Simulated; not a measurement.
# BrTlSe4Al2, PBE: a self-consistent calculation at fixed positions

Program: an electronic-structure code (development build), plane waves with its own PAW datasets. The cell is a crystal's, with a point defect. It was generated, and needn't be a real material.

## Input

Lengths are in Å, energies in eV and positions fractional. Keys for the starting density, mixing and convergence are left out.

```yaml
crystal:
  lattice:
    - [-0.073689, -0.03005, 6.472288]
    - [4.143601, -4.166621, 3.208094]
    - [4.187079, 4.13641, -3.302824]
  atoms:
    - { symbol: Br, position: [0.211059, 0.02241, 0.976391] }
    - { symbol: Tl, position: [0.747691, 0.001855, 0.021418] }
    - { symbol: Se, position: [0.627269, 0.495496, 0.792926] }
    - { symbol: Se, position: [0.181504, 0.159923, 0.497661] }
    - { symbol: Se, position: [0.335234, 0.506167, 0.170631] }
    - { symbol: Se, position: [0.831927, 0.832893, 0.478529] }
    - { symbol: Al, position: [0.730908, 0.508892, 0.494252] }
    - { symbol: Al, position: [0.269906, 0.481714, 0.502225] }
kpoints:
  mp_grid: { grid: [4, 3, 3], shift: [0.5, 0.5, 0.0] }
magnetization:
  spin_polarized: false
scf:
  occupations: { method: fermi_dirac }
hamiltonian:
  pseudopotentials: { kind: paw }
  xc: pbe
total_charge: 2
basis:
  ecutwfc: 420
```

## Result

- Free energy: -37191.5275 eV per cell, -4648.9409 eV per atom (its zero depends on the PAW datasets)
- Energy extrapolated to zero smearing: -37191.3837 eV per cell
- Valence electrons: 88
- k-points at the start of the run: 18
- Spin: not polarised

Electrons near each atom are the smooth valence density's integral over a sphere (radii in Å: Br 1.40, Tl 1.40, Se 1.40, Al 1.40). The spheres may overlap, only waves up to 11 Å⁻¹ are summed, and the values aren't ionic charges.

| Atom | Electrons |
|---|---|
| Br 1 | 5.67 |
| Tl 2 | 11.00 |
| Se 3 | 14.94 |
| Se 4 | 14.69 |
| Se 5 | 14.79 |
| Se 6 | 14.66 |
| Al 7 | 1.90 |
| Al 8 | 2.19 |

Long-wave Fourier components of the smooth valence density, as its integral over the cell times exp(-iG·r), in electrons:

| h k l | d, Å | Re | Im |
|---|---|---|---|
| 0 1 0 | 5.891 | -1.32 | -0.53 |
| 0 0 1 | 5.848 | -5.37 | -1.55 |
| 1 0 -1 | 5.167 | -0.54 | 6.63 |
| 1 1 -1 | 5.120 | -1.87 | 3.62 |
| 1 0 0 | 5.074 | -3.45 | 2.59 |
| 1 1 0 | 5.054 | 3.52 | 7.22 |
| 0 1 1 | 4.164 | -5.01 | -3.29 |
| 0 1 -1 | 4.136 | -9.46 | 1.93 |
| 1 -1 -1 | 3.255 | -35.5 | 7.32 |
| 1 0 -2 | 3.252 | 32.5 | -1.01 |
| 2 1 -1 | 3.235 | 33.2 | -2.25 |
| 1 1 -2 | 3.234 | -34.4 | 8.30 |
| 1 -1 0 | 3.225 | 36.9 | 4.66 |
| 1 2 -1 | 3.220 | 31.1 | 2.61 |

This state isn't known to be the ground state.
